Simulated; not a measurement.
# Pu2O2Br2, r2SCAN +U with spin-orbit coupling: a self-consistent calculation at fixed positions

Program: an electronic-structure code (development build), plane waves with its own PAW datasets. The cell is a known structure type with other elements put in, at an estimated volume. It was generated, and needn't be a real material.

## Input

Lengths are in Å, energies in eV and positions fractional. Keys for the starting density, mixing and convergence are left out.

```yaml
crystal:
  lattice:
    - [4.175104, 0.0, 0.0]
    - [0.0, 4.175104, 0.0]
    - [0.0, 0.0, 7.068122]
  atoms:
    - { symbol: Pu, position: [0.0, 0.5, 0.18], spin: 5, spin_axis: [0.0, 0.0, 1.0] }
    - { symbol: Pu, position: [0.5, 0.0, 0.82], spin: 5, spin_axis: [0.0, 0.0, 1.0] }
    - { symbol: O, position: [0.0, 0.0, 0.0] }
    - { symbol: O, position: [0.5, 0.5, 0.0] }
    - { symbol: Br, position: [0.0, 0.5, 0.64] }
    - { symbol: Br, position: [0.5, 0.0, 0.36] }
kpoints:
  mp_grid: { grid: [4, 4, 3], shift: [0.0, 0.0, 0.0] }
magnetization:
  noncollinear: true
  spin_orbit: true
scf:
  occupations: { method: fermi_dirac }
hamiltonian:
  pseudopotentials: { kind: paw_fr }
  xc: r2scan
  hubbard:
    projectors: all-electron-ortho-atomic
    sites: [{ species: Pu, l: f, u_eff: 3.04 }]
basis:
  ecutwfc: 500
```

## Result

- Free energy: -36828.8586 eV per cell, -6138.1431 eV per atom (its zero depends on the PAW datasets)
- Energy extrapolated to zero smearing: -36828.8586 eV per cell
- Valence electrons: 58
- k-points at the start of the run: 48 (the crystal's symmetry wasn't imposed)
- Spin: spinor wavefunctions
- Total spin moment of the cell: about (0.0, 0.0, 9.7) μB

Electrons near each atom are the smooth valence density's integral over a sphere (radii in Å: Pu 1.40, O 0.95, Br 1.40). The spheres may overlap, only waves up to 11 Å⁻¹ are summed, and the values aren't ionic charges. The spin moments are the program's own, under a smooth weight round each atom that overlaps its neighbours', so an atom can show some of a neighbour's spin and they needn't add up to the total.

| Atom | Electrons | Spin moment (x, y, z), μB |
|---|---|---|
| Pu 1 | 13.07 | 0.00, 0.00, 4.17 |
| Pu 2 | 13.07 | 0.00, 0.00, 4.17 |
| O 3 | 5.71 | 0.00, 0.00, 0.09 |
| O 4 | 5.71 | 0.00, 0.00, 0.09 |
| Br 5 | 6.19 | 0.00, 0.00, 0.00 |
| Br 6 | 6.19 | 0.00, 0.00, 0.00 |

Eigenvalues of the Hubbard occupation matrices (spin and orbital together):

- Pu 1 5f: 0.01 0.01 0.01 0.01 0.01 0.02 0.03 0.03 0.04 0.99 0.99 0.99 1.00 1.00
- Pu 2 5f: 0.01 0.01 0.01 0.01 0.01 0.02 0.03 0.03 0.04 0.99 0.99 0.99 1.00 1.00

Long-wave Fourier components of the smooth valence density, as the integral over the cell of the density times exp(-iG·r), in electrons:

| h k l | d, Å | Re | Im |
|---|---|---|---|
| 0 0 1 | 7.068 | 15.5 | 0.00 |
| 0 1 1 | 3.595 | -0.03 | 10.5 |
| 0 1 -1 | 3.595 | 0.03 | -10.5 |
| 1 0 1 | 3.595 | -0.03 | -10.5 |
| 1 0 -1 | 3.595 | 0.03 | 10.5 |
| 0 0 2 | 3.534 | -2.68 | 0.00 |
| 1 1 0 | 2.952 | -11.3 | 0.00 |
| 1 -1 0 | 2.952 | -11.2 | 0.04 |
| 1 1 1 | 2.724 | 6.02 | 0.00 |
| 1 1 -1 | 2.724 | 6.02 | 0.00 |
| 1 -1 1 | 2.724 | 6.05 | -0.01 |
| 1 -1 -1 | 2.724 | 6.05 | -0.01 |
| 0 1 2 | 2.697 | 0.00 | 14.4 |
| 0 1 -2 | 2.697 | 0.00 | -14.4 |

This state isn't known to be the ground state. An open f shell has many self-consistent states, and a run often ends in a higher one.
